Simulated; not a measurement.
# Er2Si2, PBE +U: a self-consistent calculation at fixed positions

Program: an electronic-structure code (development build), plane waves with its own PAW datasets. The cell is strained, with displaced atoms. It was generated, and needn't be a real material.

## Input

Lengths are in Å, energies in eV and positions fractional. Keys for the starting density, mixing and convergence are left out.

```yaml
crystal:
  lattice:
    - [4.275458, 0.025812, -0.0069]
    - [2.105848, -5.276401, 4.6e-05]
    - [0.006225, 0.002553, -3.891071]
  atoms:
    - { symbol: Er, position: [0.169335, 0.742882, 0.742828] }
    - { symbol: Er, position: [0.863691, 0.278114, 0.164243] }
    - { symbol: Si, position: [0.397764, 0.141353, 0.828962] }
    - { symbol: Si, position: [0.571984, 0.85804, 0.265464] }
kpoints:
  mp_grid: { grid: [5, 4, 5], shift: [0.5, 0.0, 0.0] }
magnetization:
  spin_polarized: true
scf:
  occupations: { method: fermi_dirac }
hamiltonian:
  pseudopotentials: { kind: paw }
  xc: pbe
  hubbard:
    projectors: all-electron-ortho-atomic
    sites: [{ species: Er, l: f, u: 3.28, j: 0.52 }]
basis:
  ecutwfc: 420
```

## Result

- Free energy: -25448.0965 eV per cell, -6362.0241 eV per atom (its zero depends on the PAW datasets)
- Energy extrapolated to zero smearing: -25448.0252 eV per cell
- Valence electrons: 52
- k-points at the start of the run: 51
- Spin: collinear
- Total spin moment of the cell: about 6.0 μB

Electrons near each atom are the smooth valence density's integral over a sphere (radii in Å: Er 1.40, Si 1.40). The spheres may overlap, only waves up to 11 Å⁻¹ are summed, and the values aren't ionic charges. The spin moments are the program's own, from other spheres that don't overlap.

| Atom | Electrons | Spin moment, μB |
|---|---|---|
| Er 1 | 19.90 | 2.92 |
| Er 2 | 19.98 | 2.90 |
| Si 3 | 3.64 | -0.01 |
| Si 4 | 3.51 | -0.01 |

Long-wave Fourier components of the smooth valence density, as its integral over the cell times exp(-iG·r), in electrons:

| h k l | d, Å | Re | Im |
|---|---|---|---|
| 0 1 0 | 5.289 | -0.66 | 0.27 |
| 1 0 0 | 3.980 | 15.8 | -2.36 |
| 1 1 0 | 3.947 | 21.2 | -4.65 |
| 0 0 1 | 3.891 | 8.61 | 2.12 |
| 0 1 -1 | 3.136 | 24.4 | -10.3 |
| 0 1 1 | 3.132 | -26.3 | -7.25 |
| 1 0 1 | 2.787 | 25.6 | 4.64 |
| 1 0 -1 | 2.778 | -17.5 | 6.32 |
| 1 1 1 | 2.775 | -13.2 | -1.35 |
| 1 1 -1 | 2.768 | 20.1 | -9.86 |
| 1 -1 0 | 2.736 | -23.8 | 0.86 |
| 1 2 0 | 2.704 | -19.6 | 4.52 |
| 0 2 0 | 2.644 | -25.8 | 3.36 |
| 1 -1 1 | 2.242 | 5.98 | 1.36 |

This state isn't known to be the ground state. An open f shell has many self-consistent states, and a run often ends in a higher one.
